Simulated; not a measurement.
# Fe2Sb2, r2SCAN: a self-consistent calculation at fixed positions

Program: an electronic-structure code (development build), plane waves with its own PAW datasets. The cell is a known structure type with other elements put in, at an estimated volume. It was generated, and needn't be a real material.

## Input

Lengths are in Å, energies in eV and positions fractional. Keys for the starting density, mixing and convergence are left out.

```yaml
crystal:
  lattice:
    - [5.50205806, 2.75102903, 2.75102903]
    - [2.75102903, 5.50205806, 2.75102903]
    - [2.75102903, 2.75102903, 5.50205806]
  atoms:
    - { symbol: Fe, position: [0.0, 0.0, 0.0], spin: 5.0 }
    - { symbol: Fe, position: [0.5, 0.5, 0.5], spin: 5.0 }
    - { symbol: Sb, position: [0.25, 0.25, 0.25] }
    - { symbol: Sb, position: [0.75, 0.75, 0.75] }
kpoints:
  mp_grid: { grid: [5, 5, 5], shift: [0.0, 0.0, 0.0] }
magnetization:
  spin_polarized: true
scf:
  occupations: { method: gaussian, width: 0.0164 }
hamiltonian:
  pseudopotentials: { kind: paw }
  xc: r2scan
basis:
  ecutwfc: 500
```

## Result

- Free energy: -21968.2488 eV per cell, -5492.0622 eV per atom (its zero depends on the PAW datasets)
- Energy extrapolated to zero smearing: -21968.2488 eV per cell
- Valence electrons: 62
- k-points at the start of the run: 63 (the crystal's symmetry wasn't imposed)
- Spin: collinear
- Total spin moment of the cell: about 5.8 μB

Electrons near each atom are the smooth valence density's integral over a sphere (radii in Å: Fe 1.40, Sb 1.40). The spheres may overlap, only waves up to 11 Å⁻¹ are summed, and the values aren't ionic charges. The spin moments are the program's own, from other spheres that don't overlap.

| Atom | Electrons | Spin moment, μB |
|---|---|---|
| Fe 1 | 15.31 | 3.00 |
| Fe 2 | 15.31 | 3.00 |
| Sb 3 | 13.20 | -0.10 |
| Sb 4 | 13.20 | -0.10 |

Long-wave Fourier components of the smooth valence density, as its integral over the cell times exp(-iG·r), in electrons:

| h k l | d, Å | Re | Im |
|---|---|---|---|
| 0 0 1 | 3.318 | -0.07 | 0.00 |
| 0 1 1 | 3.177 | 4.89 | 0.00 |
| 1 0 1 | 3.177 | 4.90 | 0.00 |
| 1 1 0 | 3.177 | 4.88 | 0.00 |
| 2 2 2 | 3.177 | 4.86 | 0.00 |
| 1 2 1 | 2.751 | 37.9 | 0.00 |
| 2 1 1 | 2.751 | 38.0 | 0.00 |
| 1 1 2 | 2.751 | 38.0 | 0.00 |
| 1 2 2 | 2.525 | 0.04 | 0.00 |
| 2 1 2 | 2.525 | 0.08 | 0.00 |
| 2 2 1 | 2.525 | -0.03 | 0.00 |
| 3 2 2 | 2.118 | 0.10 | 0.00 |
| 3 3 3 | 2.118 | 0.03 | 0.00 |
| 1 0 -1 | 1.945 | 27.7 | 0.00 |

This state isn't known to be the ground state.
